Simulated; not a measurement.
# Ca2C2O6, r2SCAN: a self-consistent calculation at fixed positions

Program: an electronic-structure code (development build), plane waves with its own PAW datasets. The cell is strained, with displaced atoms. It was generated, and needn't be a real material. It carries a charge of +1 e.

## Input

Lengths are in Å, energies in eV and positions fractional. Keys for the starting density, mixing and convergence are left out.

```yaml
crystal:
  lattice:
    - [2.549317, 4.398234, 0.072113]
    - [-2.285969, 4.24619, -0.019831]
    - [0.018322, -2.846638, 5.56866]
  atoms:
    - { symbol: Ca, position: [0.001109, 0.999863, 0.995548], spin: 0.1 }
    - { symbol: Ca, position: [0.505031, 0.493258, 0.495246], spin: 0.1 }
    - { symbol: C, position: [0.239699, 0.255087, 0.747883], spin: 0.1 }
    - { symbol: C, position: [0.754658, 0.749107, 0.250969], spin: 0.1 }
    - { symbol: O, position: [0.516524, 0.981045, 0.749709], spin: 0.1 }
    - { symbol: O, position: [0.237001, 0.527222, 0.753744], spin: 0.1 }
    - { symbol: O, position: [0.992689, 0.251193, 0.749636], spin: 0.1 }
    - { symbol: O, position: [0.486067, 0.003451, 0.241889], spin: 0.1 }
    - { symbol: O, position: [0.742133, 0.49975, 0.257478], spin: 0.1 }
    - { symbol: O, position: [0.012856, 0.743673, 0.250686], spin: 0.1 }
kpoints:
  mp_grid: { grid: [4, 5, 3], shift: [0.0, 0.5, 0.5] }
magnetization:
  spin_polarized: true
scf:
  occupations: { method: fermi_dirac, width: 0.0201 }
hamiltonian:
  pseudopotentials: { kind: paw }
  xc: r2scan
basis:
  ecutwfc: 500
total_charge: 1.0
```

## Result

- Free energy: -7571.0357 eV per cell, -757.1036 eV per atom (its zero depends on the PAW datasets)
- Energy extrapolated to zero smearing: -7571.0313 eV per cell
- Valence electrons: 63
- k-points at the start of the run: 31
- Spin: collinear
- Total spin moment of the cell: about 1.0 μB

Electrons near each atom are the smooth valence density's integral over a sphere (radii in Å: Ca 1.40, C 1.06, O 0.95). The spheres may overlap, only waves up to 11 Å⁻¹ are summed, and the values aren't ionic charges. The spin moments are the program's own, from other spheres that don't overlap.

| Atom | Electrons | Spin moment, μB |
|---|---|---|
| Ca 1 | 8.58 | 0.00 |
| Ca 2 | 8.55 | 0.00 |
| C 3 | 5.78 | -0.01 |
| C 4 | 6.06 | -0.01 |
| O 5 | 5.87 | 0.13 |
| O 6 | 5.95 | 0.10 |
| O 7 | 5.97 | 0.07 |
| O 8 | 5.95 | 0.14 |
| O 9 | 5.99 | 0.13 |
| O 10 | 5.92 | 0.08 |

Long-wave Fourier components of the smooth valence density, as the integral over the cell of the density times exp(-iG·r), in electrons:

| h k l | d, Å | Re | Im |
|---|---|---|---|
| 0 0 1 | 5.583 | 0.05 | 0.03 |
| 1 0 0 | 4.229 | 0.48 | 0.08 |
| 1 1 -1 | 4.169 | -0.15 | 0.08 |
| 0 1 0 | 3.963 | -0.30 | 1.10 |
| 1 1 0 | 3.853 | -0.51 | -0.40 |
| 1 0 -1 | 3.785 | -0.29 | -1.75 |
| 0 1 -1 | 3.727 | 0.33 | -0.22 |
| 1 0 1 | 3.069 | 22.8 | 0.46 |
| 1 1 -2 | 2.990 | 22.9 | -0.79 |
| 0 1 1 | 2.893 | 22.3 | 0.68 |
| 0 0 2 | 2.791 | -18.6 | 0.76 |
| 1 1 1 | 2.660 | -0.23 | 0.32 |
| 0 1 -2 | 2.630 | 0.40 | -0.26 |
| 1 0 -2 | 2.600 | -0.09 | -0.22 |

This state isn't known to be the ground state.
